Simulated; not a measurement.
# InAg2Tb, PBEsol: a self-consistent calculation at fixed positions

Program: an electronic-structure code (development build), plane waves with its own PAW datasets. The cell is a known structure type with other elements put in, at an estimated volume. It was generated, and needn't be a real material.

## Input

Lengths are in Å, energies in eV and positions fractional. Keys for the starting density, mixing and convergence are left out.

```yaml
crystal:
  lattice:
    - [0.0, 3.490609, 3.490609]
    - [3.490609, 0.0, 3.490609]
    - [3.490609, 3.490609, 0.0]
  atoms:
    - { symbol: In, position: [0.5, 0.5, 0.5] }
    - { symbol: Ag, position: [0.25, 0.25, 0.25] }
    - { symbol: Ag, position: [0.75, 0.75, 0.75] }
    - { symbol: Tb, position: [0.0, 0.0, 0.0] }
kpoints:
  mp_grid: { grid: [5, 5, 5], shift: [0.0, 0.0, 0.0] }
magnetization:
  spin_polarized: false
scf:
  occupations: { method: fermi_dirac }
  lower_state_search: "off"
hamiltonian:
  pseudopotentials: { kind: paw }
  xc: pbesol
basis:
  ecutwfc: 420
```

## Result

- Free energy: -30403.5301 eV per cell, -7600.8825 eV per atom (its zero depends on the PAW datasets)
- Energy extrapolated to zero smearing: -30403.0817 eV per cell
- Valence electrons: 70
- k-points at the start of the run: 10
- Spin: not polarised

Electrons near each atom are the smooth valence density's integral over a sphere (radii in Å: In 1.40, Ag 1.40, Tb 1.40). The spheres may overlap, only waves up to 11 Å⁻¹ are summed, and the values aren't ionic charges.

| Atom | Electrons |
|---|---|
| In 1 | 11.47 |
| Ag 2 | 18.11 |
| Ag 3 | 18.11 |
| Tb 4 | 16.90 |

Long-wave Fourier components of the smooth valence density, as its integral over the cell times exp(-iG·r), in electrons:

| h k l | d, Å | Re | Im |
|---|---|---|---|
| 0 0 1 | 4.031 | 4.65 | 0.00 |
| 0 1 0 | 4.031 | 4.65 | 0.00 |
| 1 0 0 | 4.031 | 4.65 | 0.00 |
| 1 1 1 | 4.031 | 4.65 | 0.00 |
| 0 1 1 | 3.491 | -6.41 | 0.00 |
| 1 0 1 | 3.491 | -6.41 | 0.00 |
| 1 1 0 | 3.491 | -6.41 | 0.00 |
| 0 1 -1 | 2.468 | 37.3 | 0.00 |
| 1 0 -1 | 2.468 | 37.3 | 0.00 |
| 1 1 2 | 2.468 | 37.3 | 0.00 |
| 1 2 1 | 2.468 | 37.3 | 0.00 |
| 1 -1 0 | 2.468 | 37.3 | 0.00 |
| 2 1 1 | 2.468 | 37.3 | 0.00 |
| 0 1 2 | 2.105 | 3.21 | 0.00 |

This state isn't known to be the ground state.
